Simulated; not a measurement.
# YPd2Sb, PBE: a self-consistent calculation at fixed positions

Program: an electronic-structure code (development build), plane waves with its own PAW datasets. The cell is a known structure type with other elements put in, at an estimated volume. It was generated, and needn't be a real material.

## Input

Lengths are in Å, energies in eV and positions fractional. Keys for the starting density, mixing and convergence are left out.

```yaml
crystal:
  lattice:
    - [0.0, 3.449825, 3.449825]
    - [3.449825, 0.0, 3.449825]
    - [3.449825, 3.449825, 0.0]
  atoms:
    - { symbol: "Y", position: [0.5, 0.5, 0.5] }
    - { symbol: Pd, position: [0.25, 0.25, 0.25] }
    - { symbol: Pd, position: [0.75, 0.75, 0.75] }
    - { symbol: Sb, position: [0.0, 0.0, 0.0] }
kpoints:
  mp_grid: { grid: [5, 5, 5], shift: [0.0, 0.0, 0.0] }
magnetization:
  spin_polarized: false
scf:
  occupations: { method: fermi_dirac }
  lower_state_search: "off"
hamiltonian:
  pseudopotentials: { kind: paw }
  xc: pbe
basis:
  ecutwfc: 420
```

## Result

- Free energy: -24282.2356 eV per cell, -6070.5589 eV per atom (its zero depends on the PAW datasets)
- Energy extrapolated to zero smearing: -24282.2074 eV per cell
- Valence electrons: 62
- k-points at the start of the run: 10
- Spin: not polarised

Electrons near each atom are the smooth valence density's integral over a sphere (radii in Å: Y 1.40, Pd 1.40, Sb 1.40). The spheres may overlap, only waves up to 11 Å⁻¹ are summed, and the values aren't ionic charges.

| Atom | Electrons |
|---|---|
| Y 1 | 8.89 |
| Pd 2 | 17.26 |
| Pd 3 | 17.26 |
| Sb 4 | 13.07 |

Long-wave Fourier components of the smooth valence density, as its integral over the cell times exp(-iG·r), in electrons:

| h k l | d, Å | Re | Im |
|---|---|---|---|
| 0 0 1 | 3.983 | 3.92 | 0.00 |
| 0 1 0 | 3.983 | 3.92 | 0.00 |
| 1 0 0 | 3.983 | 3.92 | 0.00 |
| 1 1 1 | 3.983 | 3.92 | 0.00 |
| 0 1 1 | 3.450 | -9.90 | 0.00 |
| 1 0 1 | 3.450 | -9.90 | 0.00 |
| 1 1 0 | 3.450 | -9.90 | 0.00 |
| 0 1 -1 | 2.439 | 30.4 | 0.00 |
| 1 0 -1 | 2.439 | 30.4 | 0.00 |
| 1 1 2 | 2.439 | 30.4 | 0.00 |
| 1 2 1 | 2.439 | 30.4 | 0.00 |
| 1 -1 0 | 2.439 | 30.4 | 0.00 |
| 2 1 1 | 2.439 | 30.4 | 0.00 |
| 0 1 2 | 2.080 | 3.06 | 0.00 |

This state isn't known to be the ground state.
